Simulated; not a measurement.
# Sn4Pd2, r2SCAN: a self-consistent calculation at fixed positions

Program: an electronic-structure code (development build), plane waves with its own PAW datasets. The cell is a known structure type with other elements put in, at an estimated volume. It was generated, and needn't be a real material.

## Input

Lengths are in Å, energies in eV and positions fractional. Keys for the starting density, mixing and convergence are left out.

```yaml
crystal:
  lattice:
    - [-3.198813, 3.198813, 2.850343]
    - [3.198813, -3.198813, 2.850343]
    - [3.198813, 3.198813, -2.850343]
  atoms:
    - { symbol: Sn, position: [0.665, 0.165, 0.83] }
    - { symbol: Sn, position: [0.165, 0.335, 0.5] }
    - { symbol: Sn, position: [0.335, 0.835, 0.17] }
    - { symbol: Sn, position: [0.835, 0.665, 0.5] }
    - { symbol: Pd, position: [0.25, 0.25, 0.0] }
    - { symbol: Pd, position: [0.75, 0.75, 0.0] }
kpoints:
  mp_grid: { grid: [4, 4, 4], shift: [0.5, 0.5, 0.5] }
magnetization:
  spin_polarized: false
scf:
  occupations: { method: gaussian, width: 0.0133 }
  lower_state_search: "off"
hamiltonian:
  pseudopotentials: { kind: paw }
  xc: r2scan
basis:
  ecutwfc: 500
```

## Result

- Free energy: -38127.2427 eV per cell, -6354.5404 eV per atom (its zero depends on the PAW datasets)
- Energy extrapolated to zero smearing: -38127.2421 eV per cell
- Valence electrons: 92
- k-points at the start of the run: 11
- Spin: not polarised

Electrons near each atom are the smooth valence density's integral over a sphere (radii in Å: Sn 1.40, Pd 1.40). The spheres may overlap, only waves up to 11 Å⁻¹ are summed, and the values aren't ionic charges.

| Atom | Electrons |
|---|---|
| Sn 1 | 12.31 |
| Sn 2 | 12.31 |
| Sn 3 | 12.31 |
| Sn 4 | 12.31 |
| Pd 5 | 17.55 |
| Pd 6 | 17.55 |

Long-wave Fourier components of the smooth valence density, as the integral over the cell of the density times exp(-iG·r), in electrons:

| h k l | d, Å | Re | Im |
|---|---|---|---|
| 0 0 1 | 4.524 | 18.4 | 0.00 |
| 1 -1 0 | 4.524 | 18.4 | 0.00 |
| 1 -1 1 | 3.199 | 8.03 | 0.00 |
| 1 -1 -1 | 3.199 | 8.03 | 0.00 |
| 1 1 -1 | 2.850 | 8.70 | 0.00 |
| 0 1 1 | 2.557 | 21.1 | 0.00 |
| 0 1 -2 | 2.557 | -21.1 | 0.00 |
| 1 0 1 | 2.557 | -21.1 | 0.00 |
| 1 0 -2 | 2.557 | 21.1 | 0.00 |
| 1 -2 1 | 2.557 | 21.1 | 0.00 |
| 2 -1 0 | 2.557 | 21.1 | 0.00 |
| 1 -2 0 | 2.557 | -21.1 | 0.00 |
| 2 -1 -1 | 2.557 | -21.1 | 0.00 |
| 1 1 0 | 2.412 | -25.8 | 0.00 |

This state isn't known to be the ground state.
